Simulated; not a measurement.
# MgMo, PBE: a self-consistent calculation at fixed positions

Program: an electronic-structure code (development build), plane waves with its own PAW datasets. The cell is a known structure type with other elements put in, at an estimated volume. It was generated, and needn't be a real material.

## Input

Lengths are in Å, energies in eV and positions fractional. Keys for the starting density, mixing and convergence are left out.

```yaml
crystal:
  lattice:
    - [0.0, 2.484426, 2.484426]
    - [2.484426, 0.0, 2.484426]
    - [2.484426, 2.484426, 0.0]
  atoms:
    - { symbol: Mg, position: [0.0, 0.0, 0.0] }
    - { symbol: Mo, position: [0.5, 0.5, 0.5] }
kpoints:
  mp_grid: { grid: [6, 6, 6], shift: [0.0, 0.0, 0.0] }
magnetization:
  spin_polarized: false
scf:
  occupations: { method: fermi_dirac }
  lower_state_search: "off"
hamiltonian:
  pseudopotentials: { kind: paw }
  xc: pbe
basis:
  ecutwfc: 420
```

## Result

- Free energy: -6876.5074 eV per cell, -3438.2537 eV per atom (its zero depends on the PAW datasets)
- Energy extrapolated to zero smearing: -6876.4860 eV per cell
- Valence electrons: 24
- k-points at the start of the run: 16
- Spin: not polarised

Electrons near each atom are the smooth valence density's integral over a sphere (radii in Å: Mg 1.40, Mo 1.40). The spheres may overlap, only waves up to 11 Å⁻¹ are summed, and the values aren't ionic charges.

| Atom | Electrons |
|---|---|
| Mg 1 | 9.98 |
| Mo 2 | 12.69 |

Long-wave Fourier components of the smooth valence density, as its integral over the cell times exp(-iG·r), in electrons:

| h k l | d, Å | Re | Im |
|---|---|---|---|
| 0 0 1 | 2.869 | -0.35 | 0.00 |
| 0 1 0 | 2.869 | -0.35 | 0.00 |
| 1 0 0 | 2.869 | -0.35 | 0.00 |
| 1 1 1 | 2.869 | -0.35 | 0.00 |
| 0 1 1 | 2.484 | 12.6 | 0.00 |
| 1 0 1 | 2.484 | 12.6 | 0.00 |
| 1 1 0 | 2.484 | 12.6 | 0.00 |
| 1 2 1 | 1.757 | 8.62 | 0.00 |
| 2 1 1 | 1.757 | 8.62 | 0.00 |
| 0 1 -1 | 1.757 | 8.62 | 0.00 |
| 1 0 -1 | 1.757 | 8.62 | 0.00 |
| 1 1 2 | 1.757 | 8.62 | 0.00 |
| 1 -1 0 | 1.757 | 8.62 | 0.00 |
| 0 1 2 | 1.498 | 2.31 | 0.00 |

This state isn't known to be the ground state.
